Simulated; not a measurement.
# V2Y2O8, PBE: a self-consistent calculation at fixed positions

Program: an electronic-structure code (development build), plane waves with its own PAW datasets. The cell matches entry 1527821 of the Crystallography Open Database, at 1.042 times its volume per atom.

## Input

Lengths are in Å, energies in eV and positions fractional. Keys for the starting density, mixing and convergence are left out.

```yaml
crystal:
  lattice:
    - [-3.5993, 3.5993, 3.178537]
    - [3.5993, -3.5993, 3.178537]
    - [3.5993, 3.5993, -3.178537]
  atoms:
    - { symbol: V, position: [0.5, 0.5, 0.0] }
    - { symbol: V, position: [0.25, 0.75, 0.5] }
    - { symbol: "Y", position: [0.0, 0.0, 0.0] }
    - { symbol: "Y", position: [0.75, 0.25, 0.5] }
    - { symbol: O, position: [0.54, 0.35, 0.19] }
    - { symbol: O, position: [0.1, 0.41, 0.31] }
    - { symbol: O, position: [0.16, 0.35, 0.81] }
    - { symbol: O, position: [0.1, 0.79, 0.69] }
    - { symbol: O, position: [0.21, 0.9, 0.31] }
    - { symbol: O, position: [0.65, 0.46, 0.81] }
    - { symbol: O, position: [0.59, 0.9, 0.69] }
    - { symbol: O, position: [0.65, 0.84, 0.19] }
kpoints:
  mp_grid: { grid: [4, 4, 4], shift: [0.0, 0.0, 0.0] }
magnetization:
  spin_polarized: false
scf:
  occupations: { method: fermi_dirac }
  lower_state_search: "off"
hamiltonian:
  pseudopotentials: { kind: paw }
  xc: pbe
basis:
  ecutwfc: 420
```

## Result

- Free energy: -18077.3924 eV per cell, -1506.4494 eV per atom (its zero depends on the PAW datasets)
- Energy extrapolated to zero smearing: -18077.3924 eV per cell
- Valence electrons: 96
- k-points at the start of the run: 13
- Spin: not polarised

Electrons near each atom are the smooth valence density's integral over a sphere (radii in Å: V 1.40, Y 1.40, O 0.95). The spheres may overlap, only waves up to 11 Å⁻¹ are summed, and the values aren't ionic charges.

| Atom | Electrons |
|---|---|
| V 1 | 15.51 |
| V 2 | 15.51 |
| Y 3 | 8.77 |
| Y 4 | 8.77 |
| O 5 | 5.77 |
| O 6 | 5.77 |
| O 7 | 5.77 |
| O 8 | 5.77 |
| O 9 | 5.77 |
| O 10 | 5.77 |
| O 11 | 5.77 |
| O 12 | 5.77 |

Long-wave Fourier components of the smooth valence density, as its integral over the cell times exp(-iG·r), in electrons:

| h k l | d, Å | Re | Im |
|---|---|---|---|
| 0 1 0 | 4.765 | -5.96 | 5.96 |
| 0 1 -1 | 4.765 | -5.96 | -5.96 |
| 1 0 0 | 4.765 | -5.96 | -5.96 |
| 1 0 -1 | 4.765 | -5.96 | 5.96 |
| 1 -1 1 | 3.599 | 36.0 | 0.00 |
| 1 -1 -1 | 3.599 | 36.0 | 0.00 |
| 0 1 1 | 2.872 | -8.87 | -8.87 |
| 0 1 -2 | 2.872 | -8.87 | 8.87 |
| 1 0 1 | 2.872 | -8.87 | 8.87 |
| 1 0 -2 | 2.872 | -8.87 | -8.87 |
| 1 -2 0 | 2.872 | -8.87 | 8.87 |
| 1 -2 1 | 2.872 | -8.87 | -8.87 |
| 2 -1 0 | 2.872 | -8.87 | 8.87 |
| 2 -1 -1 | 2.872 | -8.87 | -8.87 |

This state isn't known to be the ground state.
